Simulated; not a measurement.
# Cs4CdAs2, PBE: a self-consistent calculation at fixed positions

Program: an electronic-structure code (development build), plane waves with its own PAW datasets. The cell is a known structure type with other elements put in, then strained and with its atoms displaced. It was generated, and needn't be a real material.

## Input

Lengths are in Å, energies in eV and positions fractional. Keys for the starting density, mixing and convergence are left out.

```yaml
crystal:
  lattice:
    - [6.239402, -0.027557, 0.073027]
    - [-3.143566, 5.361541, -0.047512]
    - [-3.011239, 1.776121, 9.538899]
  atoms:
    - { symbol: Cs, position: [0.202351, 0.776527, 0.633706] }
    - { symbol: Cs, position: [0.790636, 0.213918, 0.381671] }
    - { symbol: Cs, position: [0.401518, 0.625097, 0.172342] }
    - { symbol: Cs, position: [0.628925, 0.430212, 0.81343] }
    - { symbol: Cd, position: [0.99879, 0.003212, 0.001677] }
    - { symbol: As, position: [0.08264, 0.89703, 0.276204] }
    - { symbol: As, position: [0.895619, 0.089321, 0.726471] }
kpoints:
  mp_grid: { grid: [4, 4, 2], shift: [0.5, 0.5, 0.0] }
magnetization:
  spin_polarized: false
scf:
  occupations: { method: methfessel_paxton, width: 0.064 }
  lower_state_search: "off"
hamiltonian:
  pseudopotentials: { kind: paw }
  xc: pbe
basis:
  ecutwfc: 420
```

## Result

- Free energy: -40652.3994 eV per cell, -5807.4856 eV per atom (its zero depends on the PAW datasets)
- Energy extrapolated to zero smearing: -40652.3994 eV per cell
- Valence electrons: 86
- k-points at the start of the run: 16
- Spin: not polarised

Electrons near each atom are the smooth valence density's integral over a sphere (radii in Å: Cs 1.40, Cd 1.40, As 1.40). The spheres may overlap, only waves up to 11 Å⁻¹ are summed, and the values aren't ionic charges.

| Atom | Electrons |
|---|---|
| Cs 1 | 6.71 |
| Cs 2 | 6.71 |
| Cs 3 | 6.69 |
| Cs 4 | 6.70 |
| Cd 5 | 18.74 |
| As 6 | 13.93 |
| As 7 | 13.95 |

Long-wave Fourier components of the smooth valence density, as its integral over the cell times exp(-iG·r), in electrons:

| h k l | d, Å | Re | Im |
|---|---|---|---|
| 0 0 1 | 9.577 | 10.3 | 0.66 |
| 1 0 0 | 5.294 | 33.7 | 2.59 |
| 1 -1 -1 | 5.294 | 34.5 | 1.27 |
| 0 1 0 | 5.261 | 31.8 | 2.33 |
| 1 -1 0 | 5.101 | 19.2 | 1.03 |
| 0 1 1 | 5.005 | 20.6 | -0.19 |
| 1 0 -1 | 4.998 | 20.8 | 0.00 |
| 0 0 2 | 4.788 | -15.2 | -0.56 |
| 1 0 1 | 4.338 | -4.83 | -0.70 |
| 0 1 -1 | 4.298 | -3.76 | 1.32 |
| 1 -1 -2 | 4.275 | -3.96 | 0.65 |
| 1 -1 1 | 3.984 | 10.4 | 0.50 |
| 0 1 2 | 3.907 | 10.6 | -2.52 |
| 1 0 -2 | 3.887 | 10.4 | -2.06 |

This state isn't known to be the ground state.
